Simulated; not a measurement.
# SeEu, a composed functional: a self-consistent calculation at fixed positions

Program: an electronic-structure code (development build), plane waves with its own PAW datasets. The cell is a crystal's, with a point defect. It was generated, and needn't be a real material.

## Input

Lengths are in Å, energies in eV and positions fractional. Keys for the starting density, mixing and convergence are left out.

```yaml
crystal:
  lattice:
    - [0.052383, 3.307262, 3.2793]
    - [3.103315, 0.190925, 3.140757]
    - [3.105719, 3.171123, 0.188522]
  atoms:
    - { symbol: Se, position: [0.939465, 0.056218, 0.094788] }
    - { symbol: Eu, position: [0.477937, 0.56978, 0.459491], spin: 7.0 }
kpoints:
  mp_grid: { grid: [3, 3, 3], shift: [0, 0, 0] }
magnetization:
  spin_polarized: true
scf:
  occupations: { method: fermi_dirac, width: 0.031 }
hamiltonian:
  pseudopotentials: { kind: paw }
  xc: { preset: r2scan0, exx: 0.305 }
basis:
  ecutwfc: 500
```

## Result

The hybrid ran on the mesh above. Its free energy and density were then corrected to a 5×5×5 mesh, by adding the change that an r2SCAN run showed between the two meshes.

- Free energy: -14259.1982 eV per cell, -7129.5991 eV per atom (its zero depends on the PAW datasets)
- Valence electrons: 33
- k-points at the start of the run: 14
- Spin: collinear
- Total spin moment of the cell: about 7.0 μB

Electrons near each atom are the smooth valence density's integral over a sphere (radii in Å: Se 1.40, Eu 1.40). The spheres may overlap, only waves up to 11 Å⁻¹ are summed, and the values aren't ionic charges. The spin moments are the program's own, from other spheres that don't overlap.

| Atom | Electrons | Spin moment, μB |
|---|---|---|
| Se 1 | 15.20 | -0.06 |
| Eu 2 | 14.87 | 6.88 |

Long-wave Fourier components of the smooth valence density, as its integral over the cell times exp(-iG·r), in electrons:

| h k l | d, Å | Re | Im |
|---|---|---|---|
| 1 1 1 | 3.756 | -1.01 | -6.23 |
| 1 0 0 | 3.673 | 0.20 | 3.02 |
| 0 0 1 | 3.468 | -0.75 | -9.52 |
| 0 1 0 | 3.465 | 1.29 | 0.52 |
| 1 0 1 | 3.131 | 20.5 | 1.48 |
| 1 1 0 | 3.103 | 20.9 | -2.69 |
| 0 1 1 | 3.078 | 16.4 | -10.9 |
| 2 1 1 | 2.328 | 16.3 | -0.97 |
| 1 1 2 | 2.213 | 10.3 | -6.37 |
| 1 2 1 | 2.201 | 11.3 | -10.0 |
| 1 -1 0 | 2.177 | 12.0 | 9.40 |
| 1 0 -1 | 2.169 | 11.5 | 6.14 |
| 0 1 -1 | 2.097 | 12.9 | -2.26 |
| 2 1 2 | 1.952 | -0.26 | -7.31 |

This state isn't known to be the ground state.
